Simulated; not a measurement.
# S8Sc4Mn, r2SCAN: a self-consistent calculation at fixed positions

Program: an electronic-structure code (development build), plane waves with its own PAW datasets. The cell is a crystal's, with a point defect. It was generated, and needn't be a real material.

## Input

Lengths are in Å, energies in eV and positions fractional. Keys for the starting density, mixing and convergence are left out.

```yaml
crystal:
  lattice:
    - [0.041595, 5.157307, 5.260707]
    - [5.31069, -0.020126, 5.322429]
    - [5.312557, 5.220895, -0.021993]
  atoms:
    - { symbol: S, position: [0.246952, 0.262116, 0.255746] }
    - { symbol: S, position: [0.25683, 0.759756, 0.75273] }
    - { symbol: S, position: [0.250708, 0.247918, 0.736529] }
    - { symbol: S, position: [0.747112, 0.269946, 0.741861] }
    - { symbol: S, position: [0.726621, 0.26576, 0.25766] }
    - { symbol: S, position: [0.743814, 0.750106, 0.739285] }
    - { symbol: S, position: [0.271041, 0.724453, 0.241626] }
    - { symbol: S, position: [0.733425, 0.754136, 0.272639] }
    - { symbol: Sc, position: [0.495628, 0.515029, 0.505487] }
    - { symbol: Sc, position: [0.010673, 0.491302, 0.50296] }
    - { symbol: Sc, position: [0.509172, 0.492685, 0.003885] }
    - { symbol: Sc, position: [0.502175, 0.996425, 0.492018] }
    - { symbol: Mn, position: [0.884328, 0.862446, 0.866431] }
kpoints:
  mp_grid: { grid: [3, 3, 3], shift: [0.5, 0.5, 0.0] }
magnetization:
  spin_polarized: false
scf:
  occupations: { method: fermi_dirac }
  lower_state_search: "off"
hamiltonian:
  pseudopotentials: { kind: paw }
  xc: r2scan
basis:
  ecutwfc: 500
```

## Result

- Free energy: -19731.5106 eV per cell, -1517.8085 eV per atom (its zero depends on the PAW datasets)
- Energy extrapolated to zero smearing: -19731.3746 eV per cell
- Valence electrons: 107
- k-points at the start of the run: 14
- Spin: not polarised

Electrons near each atom are the smooth valence density's integral over a sphere (radii in Å: S 1.32, Sc 1.40, Mn 1.40). The spheres may overlap, only waves up to 11 Å⁻¹ are summed, and the values aren't ionic charges.

| Atom | Electrons |
|---|---|
| S 1 | 5.32 |
| S 2 | 5.46 |
| S 3 | 5.30 |
| S 4 | 5.41 |
| S 5 | 5.31 |
| S 6 | 5.44 |
| S 7 | 5.33 |
| S 8 | 5.43 |
| Sc 9 | 9.53 |
| Sc 10 | 9.59 |
| Sc 11 | 9.62 |
| Sc 12 | 9.61 |
| Mn 13 | 14.21 |

Long-wave Fourier components of the smooth valence density, as its integral over the cell times exp(-iG·r), in electrons:

| h k l | d, Å | Re | Im |
|---|---|---|---|
| 0 0 1 | 6.112 | -11.2 | 9.52 |
| 0 1 0 | 6.108 | -11.4 | 10.0 |
| 1 1 1 | 6.077 | 11.3 | 9.33 |
| 1 0 0 | 6.013 | -10.6 | 8.36 |
| 1 1 0 | 5.302 | -0.34 | 11.4 |
| 0 1 1 | 5.291 | -1.83 | 12.8 |
| 1 0 1 | 5.199 | 0.08 | 14.7 |
| 1 2 1 | 3.759 | -11.7 | -1.93 |
| 0 1 -1 | 3.742 | 11.5 | -0.58 |
| 1 0 -1 | 3.731 | 11.5 | -2.60 |
| 1 1 2 | 3.724 | -11.5 | -3.13 |
| 1 -1 0 | 3.693 | 11.5 | 0.17 |
| 2 1 1 | 3.683 | -11.5 | -1.04 |
| 1 2 0 | 3.209 | -21.7 | 7.62 |

This state isn't known to be the ground state.
